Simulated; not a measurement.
# Yb2Cu2Si2, r2SCANh: a self-consistent calculation at fixed positions

Program: an electronic-structure code (development build), plane waves with its own PAW datasets. The cell is a crystal's, with a point defect. It was generated, and needn't be a real material.

## Input

Lengths are in Å, energies in eV and positions fractional. Keys for the starting density, mixing and convergence are left out.

```yaml
crystal:
  lattice:
    - [2.037135, 3.531642, -0.020038]
    - [-2.050423, 3.539314, -0.009286]
    - [-0.018616, -0.02931, 6.922332]
  atoms:
    - { symbol: Yb, position: [0.970259, 0.020835, 0.969314] }
    - { symbol: Yb, position: [0.990566, 0.033587, 0.530689] }
    - { symbol: Cu, position: [0.327405, 0.330563, 0.240794] }
    - { symbol: Si, position: [0.61226, 0.675334, 0.765291] }
    - { symbol: Cu, position: [0.295732, 0.293693, 0.750576] }
    - { symbol: Si, position: [0.629835, 0.705251, 0.212184] }
kpoints:
  mp_grid: { grid: [3, 3, 2], shift: [0, 0, 0] }
magnetization:
  spin_polarized: false
scf:
  occupations: { method: gaussian, width: 0.1313 }
hamiltonian:
  pseudopotentials: { kind: paw }
  xc: r2scanh
basis:
  ecutwfc: 500
```

## Result

The hybrid ran on the mesh above. Its free energy and density were then corrected to a 5×5×3 mesh, by adding the change that an r2SCAN run showed between the two meshes.

- Free energy: -42147.3703 eV per cell, -7024.5617 eV per atom (its zero depends on the PAW datasets)
- Valence electrons: 94
- k-points at the start of the run: 10
- Spin: not polarised

Electrons near each atom are the smooth valence density's integral over a sphere (radii in Å: Yb 1.40, Cu 1.40, Si 1.40). The spheres may overlap, only waves up to 11 Å⁻¹ are summed, and the values aren't ionic charges.

| Atom | Electrons |
|---|---|
| Yb 1 | 22.38 |
| Yb 2 | 22.27 |
| Cu 3 | 18.85 |
| Si 4 | 3.80 |
| Cu 5 | 19.13 |
| Si 6 | 3.49 |

Long-wave Fourier components of the smooth valence density, as the integral over the cell of the density times exp(-iG·r), in electrons:

| h k l | d, Å | Re | Im |
|---|---|---|---|
| 0 0 1 | 6.922 | 2.21 | 8.53 |
| 0 1 0 | 3.545 | 22.6 | -31.8 |
| 1 1 0 | 3.535 | 12.8 | 16.6 |
| 1 0 0 | 3.533 | 21.6 | -22.1 |
| 0 0 2 | 3.461 | -0.94 | -2.13 |
| 1 1 -1 | 3.159 | -5.63 | 1.49 |
| 1 0 -1 | 3.158 | -1.39 | -7.48 |
| 0 1 1 | 3.155 | 2.14 | 10.3 |
| 0 1 -1 | 3.154 | -2.84 | -8.46 |
| 1 1 1 | 3.138 | 4.55 | 6.12 |
| 1 0 1 | 3.136 | -0.55 | 10.6 |
| 1 1 -2 | 2.484 | 45.5 | -19.3 |
| 1 0 -2 | 2.483 | 39.0 | 26.3 |
| 0 1 2 | 2.477 | 35.1 | 19.6 |

This state isn't known to be the ground state.
